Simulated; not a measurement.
# InMg3, HSE06: a self-consistent calculation at fixed positions

Program: an electronic-structure code (development build), plane waves with its own PAW datasets. The cell is a known structure type with other elements put in, at an estimated volume. It was generated, and needn't be a real material.

## Input

Lengths are in Å, energies in eV and positions fractional. Keys for the starting density, mixing and convergence are left out.

```yaml
crystal:
  lattice:
    - [0.0, 4.685655, 0.0]
    - [4.685655, 0.0, 0.0]
    - [2.342828, 2.342828, -4.539726]
  atoms:
    - { symbol: In, position: [0.0, 0.0, 0.0] }
    - { symbol: Mg, position: [0.5, 0.5, 0.0] }
    - { symbol: Mg, position: [0.25, 0.75, 0.5] }
    - { symbol: Mg, position: [0.75, 0.25, 0.5] }
kpoints:
  mp_grid: { grid: [3, 3, 2], shift: [0, 0, 0] }
magnetization:
  spin_polarized: false
scf:
  occupations: { method: gaussian, width: 0.2092 }
hamiltonian:
  pseudopotentials: { kind: paw }
  xc: hse06
basis:
  ecutwfc: 420
```

## Result

The hybrid ran on the mesh above. Its free energy and density were then corrected to a 4×4×4 mesh, by adding the change that a PBE run showed between the two meshes.

- Free energy: -11374.0843 eV per cell, -2843.5211 eV per atom (its zero depends on the PAW datasets)
- Valence electrons: 43
- k-points at the start of the run: 8
- Spin: not polarised

Electrons near each atom are the smooth valence density's integral over a sphere (radii in Å: In 1.40, Mg 1.40). The spheres may overlap, only waves up to 11 Å⁻¹ are summed, and the values aren't ionic charges.

| Atom | Electrons |
|---|---|
| In 1 | 11.38 |
| Mg 2 | 8.79 |
| Mg 3 | 8.77 |
| Mg 4 | 8.77 |

Long-wave Fourier components of the smooth valence density, as the integral over the cell of the density times exp(-iG·r), in electrons:

| h k l | d, Å | Re | Im |
|---|---|---|---|
| 0 0 1 | 4.540 | 1.72 | 0.00 |
| 0 1 0 | 4.164 | 1.50 | 0.00 |
| 0 1 1 | 4.164 | 1.50 | 0.00 |
| 1 0 0 | 4.164 | 1.50 | 0.00 |
| 1 0 1 | 4.164 | 1.50 | 0.00 |
| 1 1 1 | 3.313 | 0.88 | 0.00 |
| 1 -1 0 | 3.313 | 0.91 | 0.00 |
| 1 1 0 | 2.676 | 26.8 | 0.00 |
| 1 1 2 | 2.676 | 26.8 | 0.00 |
| 1 -1 1 | 2.676 | 26.8 | 0.00 |
| 1 -1 -1 | 2.676 | 26.8 | 0.00 |
| 0 1 2 | 2.542 | -0.13 | 0.00 |
| 0 1 -1 | 2.542 | -0.14 | 0.00 |
| 1 0 2 | 2.542 | -0.13 | 0.00 |

This state isn't known to be the ground state.
